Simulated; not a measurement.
# Ru2O4, r2SCAN: a self-consistent calculation at fixed positions

Program: an electronic-structure code (development build), plane waves with its own PAW datasets. The cell is strained, with displaced atoms. It was generated, and needn't be a real material.

## Input

Lengths are in Å, energies in eV and positions fractional. Keys for the starting density, mixing and convergence are left out.

```yaml
crystal:
  lattice:
    - [4.666693, 0.087335, -0.059747]
    - [0.087335, 4.569095, -0.096585]
    - [-0.041321, -0.066798, 3.086179]
  atoms:
    - { symbol: Ru, position: [0.98297, 0.982214, 0.959409] }
    - { symbol: Ru, position: [0.487053, 0.535204, 0.506896] }
    - { symbol: O, position: [0.282825, 0.347043, 0.041536] }
    - { symbol: O, position: [0.204201, 0.806186, 0.491893] }
    - { symbol: O, position: [0.716601, 0.651935, 0.985322] }
    - { symbol: O, position: [0.822392, 0.18296, 0.513829] }
kpoints:
  mp_grid: { grid: [4, 4, 6], shift: [0.5, 0.5, 0.5] }
magnetization:
  spin_polarized: false
scf:
  occupations: { method: fermi_dirac, width: 0.0104 }
  lower_state_search: "off"
hamiltonian:
  pseudopotentials: { kind: paw }
  xc: r2scan
basis:
  ecutwfc: 500
```

## Result

- Free energy: -14050.7490 eV per cell, -2341.7915 eV per atom (its zero depends on the PAW datasets)
- Energy extrapolated to zero smearing: -14050.7483 eV per cell
- Valence electrons: 56
- k-points at the start of the run: 48
- Spin: not polarised

Electrons near each atom are the smooth valence density's integral over a sphere (radii in Å: Ru 1.40, O 0.95). The spheres may overlap, only waves up to 11 Å⁻¹ are summed, and the values aren't ionic charges.

| Atom | Electrons |
|---|---|
| Ru 1 | 15.72 |
| Ru 2 | 16.02 |
| O 3 | 5.67 |
| O 4 | 5.86 |
| O 5 | 5.76 |
| O 6 | 5.75 |

Long-wave Fourier components of the smooth valence density, as the integral over the cell of the density times exp(-iG·r), in electrons:

| h k l | d, Å | Re | Im |
|---|---|---|---|
| 1 0 0 | 4.663 | 1.62 | -0.02 |
| 0 1 0 | 4.564 | -1.87 | 4.16 |
| 1 1 0 | 3.324 | 23.1 | 0.35 |
| 1 -1 0 | 3.203 | 21.3 | 3.75 |
| 0 0 1 | 3.083 | -0.40 | 2.29 |
| 0 1 -1 | 2.606 | 9.43 | -3.13 |
| 1 0 -1 | 2.602 | 13.7 | -0.05 |
| 1 0 1 | 2.543 | 9.32 | 3.75 |
| 0 1 1 | 2.506 | 7.11 | 1.16 |
| 2 0 0 | 2.332 | 2.48 | 3.61 |
| 1 1 -1 | 2.317 | -12.7 | 0.14 |
| 0 2 0 | 2.282 | 5.89 | -1.83 |
| 1 -1 1 | 2.235 | 11.3 | -1.33 |
| 1 -1 -1 | 2.208 | 10.9 | -4.11 |

This state isn't known to be the ground state.
